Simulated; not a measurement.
# Er2Co4B4, PBE: a self-consistent calculation at fixed positions

Program: an electronic-structure code (development build), plane waves with its own PAW datasets. The cell is a known structure type with other elements put in, at an estimated volume. It was generated, and needn't be a real material.

## Input

Lengths are in Å, energies in eV and positions fractional. Keys for the starting density, mixing and convergence are left out.

```yaml
crystal:
  lattice:
    - [3.5155727, 3.5155727, 0.0]
    - [5.27335904, 1.75778635, -4.40308684]
    - [1.75778635, 5.27335904, -4.40308684]
  atoms:
    - { symbol: Er, position: [0.0, 0.0, 0.0], spin: 3.0 }
    - { symbol: Er, position: [0.5, 0.5, 0.5], spin: -3.0 }
    - { symbol: Co, position: [0.25, 0.0, 0.5], spin: 3.0 }
    - { symbol: Co, position: [0.75, 0.5, 0.0], spin: -3.0 }
    - { symbol: Co, position: [0.25, 0.5, 0.0], spin: 3.0 }
    - { symbol: Co, position: [0.75, 0.0, 0.5], spin: -3.0 }
    - { symbol: B, position: [0.249, 0.1255, 0.1255], spin: 0.0 }
    - { symbol: B, position: [0.749, 0.6255, 0.6255], spin: 0.0 }
    - { symbol: B, position: [0.251, 0.3745, 0.3745], spin: 0.0 }
    - { symbol: B, position: [0.751, 0.8745, 0.8745], spin: 0.0 }
kpoints:
  mp_grid: { grid: [6, 4, 4], shift: [0.5, 0.5, 0.5] }
magnetization:
  spin_polarized: true
scf:
  occupations: { method: fermi_dirac }
hamiltonian:
  pseudopotentials: { kind: paw }
  xc: pbe
basis:
  ecutwfc: 420
```

## Result

- Free energy: -45307.4886 eV per cell, -4530.7489 eV per atom (its zero depends on the PAW datasets)
- Energy extrapolated to zero smearing: -45307.3509 eV per cell
- Valence electrons: 124
- k-points at the start of the run: 48 (the crystal's symmetry wasn't imposed)
- Spin: collinear
- Total spin moment of the cell: about 0.0 μB

Electrons near each atom are the smooth valence density's integral over a sphere (radii in Å: Er 1.40, Co 1.39, B 1.15). The spheres may overlap, only waves up to 11 Å⁻¹ are summed, and the values aren't ionic charges. The spin moments are the program's own, from other spheres that don't overlap.

| Atom | Electrons | Spin moment, μB |
|---|---|---|
| Er 1 | 20.08 | 2.73 |
| Er 2 | 20.08 | -2.73 |
| Co 3 | 17.50 | -0.01 |
| Co 4 | 17.50 | 0.01 |
| Co 5 | 17.50 | 0.01 |
| Co 6 | 17.50 | -0.01 |
| B 7 | 2.97 | 0.00 |
| B 8 | 2.97 | 0.00 |
| B 9 | 2.97 | 0.00 |
| B 10 | 2.97 | 0.00 |

Long-wave Fourier components of the smooth valence density, as its integral over the cell times exp(-iG·r), in electrons:

| h k l | d, Å | Re | Im |
|---|---|---|---|
| 0 1 1 | 4.403 | -23.4 | 0.00 |
| 1 1 0 | 3.265 | 26.1 | 0.00 |
| 1 0 1 | 3.265 | 26.1 | 0.00 |
| 1 1 2 | 3.265 | 26.1 | 0.00 |
| 1 2 1 | 3.265 | 26.1 | 0.00 |
| 2 2 2 | 2.486 | -16.2 | 0.00 |
| 0 1 -1 | 2.486 | -16.2 | 0.00 |
| 1 0 -1 | 2.253 | 25.2 | 0.00 |
| 1 -1 0 | 2.253 | 25.1 | 0.00 |
| 1 2 3 | 2.253 | 25.1 | 0.00 |
| 1 3 2 | 2.253 | 25.1 | 0.00 |
| 0 2 2 | 2.201 | 60.6 | 0.00 |
| 2 1 1 | 2.165 | 62.7 | 0.00 |
| 2 3 3 | 2.165 | 62.7 | 0.00 |

This state isn't known to be the ground state. An open f shell has many self-consistent states, and a run often ends in a higher one.
